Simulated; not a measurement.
# Tl2HgSnF4, PBE: a self-consistent calculation at fixed positions

Program: an electronic-structure code (development build), plane waves with its own PAW datasets. The cell is a known structure type with other elements put in, at an estimated volume. It was generated, and needn't be a real material.

## Input

Lengths are in Å, energies in eV and positions fractional. Keys for the starting density, mixing and convergence are left out.

```yaml
crystal:
  lattice:
    - [-3.628683, 3.628683, 3.092829]
    - [3.628683, -3.628683, 3.092829]
    - [3.628683, 3.628683, -3.092829]
  atoms:
    - { symbol: Tl, position: [0.5, 0.0, 0.5] }
    - { symbol: Tl, position: [0.0, 0.5, 0.5] }
    - { symbol: Hg, position: [0.5, 0.5, 0.0] }
    - { symbol: Sn, position: [0.0, 0.0, 0.0] }
    - { symbol: F, position: [0.42321, 0.42321, 0.36514] }
    - { symbol: F, position: [0.57679, 0.94193, 0.0] }
    - { symbol: F, position: [0.05807, 0.05807, 0.63486] }
    - { symbol: F, position: [0.94193, 0.57679, 0.0] }
kpoints:
  mp_grid: { grid: [4, 4, 4], shift: [0.5, 0.5, 0.5] }
magnetization:
  spin_polarized: false
scf:
  occupations: { method: fermi_dirac }
  lower_state_search: "off"
hamiltonian:
  pseudopotentials: { kind: paw }
  xc: pbe
basis:
  ecutwfc: 420
```

## Result

- Free energy: -45958.8957 eV per cell, -5744.8620 eV per atom (its zero depends on the PAW datasets)
- Energy extrapolated to zero smearing: -45958.8644 eV per cell
- Valence electrons: 88
- k-points at the start of the run: 11
- Spin: not polarised

Electrons near each atom are the smooth valence density's integral over a sphere (radii in Å: Tl 1.40, Hg 1.40, Sn 1.40, F 0.96). The spheres may overlap, only waves up to 11 Å⁻¹ are summed, and the values aren't ionic charges.

| Atom | Electrons |
|---|---|
| Tl 1 | 11.14 |
| Tl 2 | 11.14 |
| Hg 3 | 18.55 |
| Sn 4 | 11.93 |
| F 5 | 6.63 |
| F 6 | 6.63 |
| F 7 | 6.63 |
| F 8 | 6.63 |

Long-wave Fourier components of the smooth valence density, as its integral over the cell times exp(-iG·r), in electrons:

| h k l | d, Å | Re | Im |
|---|---|---|---|
| 0 0 1 | 5.132 | 12.1 | 0.00 |
| 1 -1 0 | 5.132 | 12.1 | 0.00 |
| 0 1 0 | 4.708 | -5.06 | 0.00 |
| 0 1 -1 | 4.708 | -5.06 | 0.00 |
| 1 0 0 | 4.708 | -5.06 | 0.00 |
| 1 0 -1 | 4.708 | -5.06 | 0.00 |
| 1 -1 1 | 3.629 | 24.2 | 0.00 |
| 1 -1 -1 | 3.629 | 24.2 | 0.00 |
| 1 1 -1 | 3.093 | 13.0 | 0.00 |
| 0 1 1 | 2.874 | -4.59 | 14.6 |
| 0 1 -2 | 2.874 | -4.59 | 14.6 |
| 1 0 1 | 2.874 | -4.59 | 14.6 |
| 1 0 -2 | 2.874 | -4.59 | 14.6 |
| 1 -2 0 | 2.874 | -4.59 | 14.6 |

This state isn't known to be the ground state.
